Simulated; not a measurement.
# Tb3Ge4Cu4, PBE: a self-consistent calculation at fixed positions

Program: an electronic-structure code (development build), plane waves with its own PAW datasets. The cell is strained, with displaced atoms. It was generated, and needn't be a real material.

## Input

Lengths are in Å, energies in eV and positions fractional. Keys for the starting density, mixing and convergence are left out.

```yaml
crystal:
  lattice:
    - [0.026297, 0.009436, 4.140023]
    - [-0.006989, -6.654679, -0.014916]
    - [6.897437, 3.329959, -2.018913]
  atoms:
    - { symbol: Tb, position: [0.128901, 0.12682, 0.265093] }
    - { symbol: Tb, position: [0.902852, 0.873165, 0.755054] }
    - { symbol: Tb, position: [0.029318, 0.511937, 0.007812] }
    - { symbol: Ge, position: [0.244785, 0.698311, 0.427348] }
    - { symbol: Ge, position: [0.810175, 0.3072, 0.578592] }
    - { symbol: Cu, position: [0.303154, 0.130095, 0.660618] }
    - { symbol: Cu, position: [0.694891, 0.88101, 0.388198] }
    - { symbol: Cu, position: [0.33461, 0.538178, 0.648866] }
    - { symbol: Cu, position: [0.687312, 0.476208, 0.349025] }
    - { symbol: Ge, position: [0.534373, 0.809695, 0.029824] }
    - { symbol: Ge, position: [0.517103, 0.179256, 0.980906] }
kpoints:
  mp_grid: { grid: [5, 3, 3], shift: [0.5, 0.5, 0.0] }
magnetization:
  spin_polarized: false
scf:
  occupations: { method: fermi_dirac }
  lower_state_search: "off"
hamiltonian:
  pseudopotentials: { kind: paw }
  xc: pbe
basis:
  ecutwfc: 420
```

## Result

- Free energy: -73502.0491 eV per cell, -6682.0045 eV per atom (its zero depends on the PAW datasets)
- Energy extrapolated to zero smearing: -73500.8149 eV per cell
- Valence electrons: 189
- k-points at the start of the run: 23
- Spin: not polarised

Electrons near each atom are the smooth valence density's integral over a sphere (radii in Å: Tb 1.40, Ge 1.40, Cu 1.40). The spheres may overlap, only waves up to 11 Å⁻¹ are summed, and the values aren't ionic charges.

| Atom | Electrons |
|---|---|
| Tb 1 | 16.94 |
| Tb 2 | 17.00 |
| Tb 3 | 16.91 |
| Ge 4 | 13.29 |
| Ge 5 | 13.21 |
| Cu 6 | 18.70 |
| Cu 7 | 18.76 |
| Cu 8 | 18.75 |
| Cu 9 | 18.74 |
| Ge 10 | 13.16 |
| Ge 11 | 13.18 |

Long-wave Fourier components of the smooth valence density, as its integral over the cell times exp(-iG·r), in electrons:

| h k l | d, Å | Re | Im |
|---|---|---|---|
| 0 0 1 | 6.907 | -25.9 | 2.26 |
| 0 1 -1 | 6.000 | 0.24 | -3.20 |
| 0 1 0 | 5.990 | -1.39 | 2.42 |
| 1 0 0 | 3.979 | -7.86 | -0.94 |
| 1 0 -1 | 3.952 | -15.4 | -2.01 |
| 0 1 -2 | 3.790 | 3.17 | 2.52 |
| 0 1 1 | 3.783 | 9.59 | 1.49 |
| 1 -1 0 | 3.522 | 6.51 | 3.88 |
| 1 1 -1 | 3.508 | 2.77 | 5.93 |
| 0 0 2 | 3.453 | 5.75 | 1.36 |
| 0 2 -1 | 3.327 | -7.30 | -1.10 |
| 1 -1 1 | 3.153 | -11.9 | -1.52 |
| 1 1 0 | 3.140 | -10.9 | -0.45 |
| 1 -1 -1 | 3.123 | -17.8 | -5.92 |

This state isn't known to be the ground state.
